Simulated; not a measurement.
# Cl, revPBE0: a self-consistent calculation at fixed positions

Program: an electronic-structure code (development build), plane waves with its own PAW datasets. The system is an isolated atom, molecule or cluster in a periodic box.

## Input

Lengths are in Å, energies in eV and positions fractional. Keys for the starting density, mixing and convergence are left out.

```yaml
crystal:
  lattice:
    - [10.35183, 0.0, 0.0]
    - [0.0, 10.35183, 0.0]
    - [0.0, 0.0, 10.35183]
  atoms:
    - { symbol: Cl, position: [0.5, 0.5, 0.5], spin: 1.0 }
kpoints:
  mp_grid: { grid: [1, 1, 1], shift: [0, 0, 0] }
magnetization:
  spin_polarized: true
scf:
  occupations: { method: fermi_dirac, width: 0.033 }
hamiltonian:
  pseudopotentials: { kind: paw }
  xc: revpbe0
basis:
  ecutwfc: 420
```

## Result

- Free energy: -1081.1818 eV per cell, -1081.1818 eV per atom (its zero depends on the PAW datasets)
- Energy extrapolated to zero smearing: -1081.1818 eV per cell
- Valence electrons: 7
- k-points at the start of the run: 1
- Spin: collinear
- Total spin moment of the cell: about 1.0 μB

Electrons near each atom are the smooth valence density's integral over a sphere (radii in Å: Cl 1.28). The spheres may overlap, only waves up to 11 Å⁻¹ are summed, and the values aren't ionic charges. The spin moments are the program's own, from other spheres that don't overlap.

| Atom | Electrons | Spin moment, μB |
|---|---|---|
| Cl 1 | 5.84 | 1.00 |

Long-wave Fourier components of the smooth valence density, as its integral over the cell times exp(-iG·r), in electrons:

| h k l | d, Å | Re | Im |
|---|---|---|---|
| 0 0 1 | 10.352 | -6.57 | 0.00 |
| 0 1 0 | 10.352 | -6.55 | 0.00 |
| 1 0 0 | 10.352 | -6.59 | 0.00 |
| 0 1 1 | 7.320 | 6.14 | 0.00 |
| 0 1 -1 | 7.320 | 6.17 | 0.00 |
| 1 0 1 | 7.320 | 6.13 | 0.00 |
| 1 0 -1 | 7.320 | 6.26 | 0.00 |
| 1 1 0 | 7.320 | 6.19 | 0.00 |
| 1 -1 0 | 7.320 | 6.16 | 0.00 |
| 1 1 1 | 5.977 | -5.75 | 0.00 |
| 1 1 -1 | 5.977 | -5.89 | 0.00 |
| 1 -1 1 | 5.977 | -5.74 | 0.00 |
| 1 -1 -1 | 5.977 | -5.83 | 0.00 |
| 0 0 2 | 5.176 | 5.46 | 0.00 |

This state isn't known to be the ground state.
